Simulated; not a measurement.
# ZrIr3, PBE with spin-orbit coupling: a self-consistent calculation at fixed positions

Program: an electronic-structure code (development build), plane waves with its own PAW datasets. The cell is a known structure type with other elements put in, at an estimated volume. It was generated, and needn't be a real material.

## Input

Lengths are in Å, energies in eV and positions fractional. Keys for the starting density, mixing and convergence are left out.

```yaml
crystal:
  lattice:
    - [3.970788, 0.0, 0.0]
    - [0.0, 3.970788, 0.0]
    - [0.0, 0.0, 3.970788]
  atoms:
    - { symbol: Zr, position: [0.0, 0.0, 0.0] }
    - { symbol: Ir, position: [0.0, 0.5, 0.5] }
    - { symbol: Ir, position: [0.5, 0.0, 0.5] }
    - { symbol: Ir, position: [0.5, 0.5, 0.0] }
kpoints:
  mp_grid: { grid: [5, 5, 5], shift: [0.0, 0.0, 0.0] }
magnetization:
  noncollinear: true
  spin_orbit: true
scf:
  occupations: { method: fermi_dirac }
hamiltonian:
  pseudopotentials: { kind: paw_fr }
  xc: pbe
basis:
  ecutwfc: 420
```

## Result

- Free energy: -40089.2050 eV per cell, -10022.3012 eV per atom (its zero depends on the PAW datasets)
- Energy extrapolated to zero smearing: -40089.1691 eV per cell
- Valence electrons: 63
- k-points at the start of the run: 10
- Spin: spinor wavefunctions, with every site's spin moment under 0.01 μB

Electrons near each atom are the smooth valence density's integral over a sphere (radii in Å: Zr 1.40, Ir 1.40). The spheres may overlap, only waves up to 11 Å⁻¹ are summed, and the values aren't ionic charges.

| Atom | Electrons |
|---|---|
| Zr 1 | 10.36 |
| Ir 2 | 16.09 |
| Ir 3 | 16.09 |
| Ir 4 | 16.09 |

Long-wave Fourier components of the smooth valence density, as its integral over the cell times exp(-iG·r), in electrons:

| h k l | d, Å | Re | Im |
|---|---|---|---|
| 0 0 1 | 3.971 | -4.56 | 0.00 |
| 0 1 0 | 3.971 | -4.56 | 0.00 |
| 1 0 0 | 3.971 | -4.56 | 0.00 |
| 0 1 1 | 2.808 | -3.82 | 0.00 |
| 0 1 -1 | 2.808 | -3.82 | 0.00 |
| 1 0 1 | 2.808 | -3.82 | 0.00 |
| 1 0 -1 | 2.808 | -3.82 | 0.00 |
| 1 1 0 | 2.808 | -3.82 | 0.00 |
| 1 -1 0 | 2.808 | -3.82 | 0.00 |
| 1 1 1 | 2.292 | 25.3 | 0.00 |
| 1 1 -1 | 2.292 | 25.3 | 0.00 |
| 1 -1 1 | 2.292 | 25.3 | 0.00 |
| 1 -1 -1 | 2.292 | 25.3 | 0.00 |
| 0 0 2 | 1.985 | 19.8 | 0.00 |

This state isn't known to be the ground state.
